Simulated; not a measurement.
# Ba4Bi4Sn2, PBEsol: a self-consistent calculation at fixed positions

Program: an electronic-structure code (development build), plane waves with its own PAW datasets. The cell is a known structure type with other elements put in, then strained and with its atoms displaced. It was generated, and needn't be a real material.

## Input

Lengths are in Å, energies in eV and positions fractional. Keys for the starting density, mixing and convergence are left out.

```yaml
crystal:
  lattice:
    - [0.054962, 0.02436, 7.392924]
    - [7.510453, -3.76584, 3.739485]
    - [7.465646, 3.785821, -3.628422]
  atoms:
    - { symbol: Ba, position: [0.288538, 0.069316, 0.667867] }
    - { symbol: Ba, position: [0.696675, 0.93584, 0.32891] }
    - { symbol: Ba, position: [0.207352, 0.657373, 0.064959] }
    - { symbol: Ba, position: [0.790519, 0.324552, 0.933888] }
    - { symbol: Bi, position: [0.304553, 0.828382, 0.399505] }
    - { symbol: Bi, position: [0.706094, 0.177237, 0.601325] }
    - { symbol: Bi, position: [0.219754, 0.41354, 0.829405] }
    - { symbol: Bi, position: [0.790265, 0.581028, 0.187527] }
    - { symbol: Sn, position: [0.250817, 0.486262, 0.504488] }
    - { symbol: Sn, position: [0.765492, 0.484598, 0.506378] }
kpoints:
  mp_grid: { grid: [4, 3, 3], shift: [0.0, 0.0, 0.5] }
magnetization:
  spin_polarized: false
scf:
  occupations: { method: fermi_dirac, width: 0.1425 }
  lower_state_search: "off"
hamiltonian:
  pseudopotentials: { kind: paw }
  xc: pbesol
basis:
  ecutwfc: 420
```

## Result

- Free energy: -84323.9405 eV per cell, -8432.3941 eV per atom (its zero depends on the PAW datasets)
- Energy extrapolated to zero smearing: -84323.7510 eV per cell
- Valence electrons: 128
- k-points at the start of the run: 19
- Spin: not polarised

Electrons near each atom are the smooth valence density's integral over a sphere (radii in Å: Ba 1.40, Bi 1.40, Sn 1.40). The spheres may overlap, only waves up to 11 Å⁻¹ are summed, and the values aren't ionic charges.

| Atom | Electrons |
|---|---|
| Ba 1 | 7.35 |
| Ba 2 | 7.33 |
| Ba 3 | 7.33 |
| Ba 4 | 7.34 |
| Bi 5 | 12.89 |
| Bi 6 | 12.96 |
| Bi 7 | 12.93 |
| Bi 8 | 12.95 |
| Sn 9 | 12.31 |
| Sn 10 | 12.33 |

Long-wave Fourier components of the smooth valence density, as its integral over the cell times exp(-iG·r), in electrons:

| h k l | d, Å | Re | Im |
|---|---|---|---|
| 0 1 1 | 7.487 | 28.4 | 1.13 |
| 0 0 1 | 6.767 | -27.8 | 0.28 |
| 0 1 0 | 6.753 | -28.8 | -3.52 |
| 1 1 0 | 6.668 | 0.56 | -0.35 |
| 1 0 -1 | 6.590 | -1.53 | -1.43 |
| 1 0 0 | 5.308 | -1.35 | -0.17 |
| 1 1 -1 | 5.274 | 6.21 | 0.79 |
| 1 1 1 | 4.356 | -19.6 | 3.71 |
| 1 2 0 | 4.329 | 21.1 | -2.69 |
| 1 -1 -1 | 4.305 | 20.2 | -0.24 |
| 1 0 -2 | 4.294 | -19.5 | -0.55 |
| 0 1 2 | 4.173 | -21.5 | -1.77 |
| 1 2 1 | 4.166 | 1.49 | -0.76 |
| 0 2 1 | 4.163 | -17.1 | -4.66 |

This state isn't known to be the ground state.
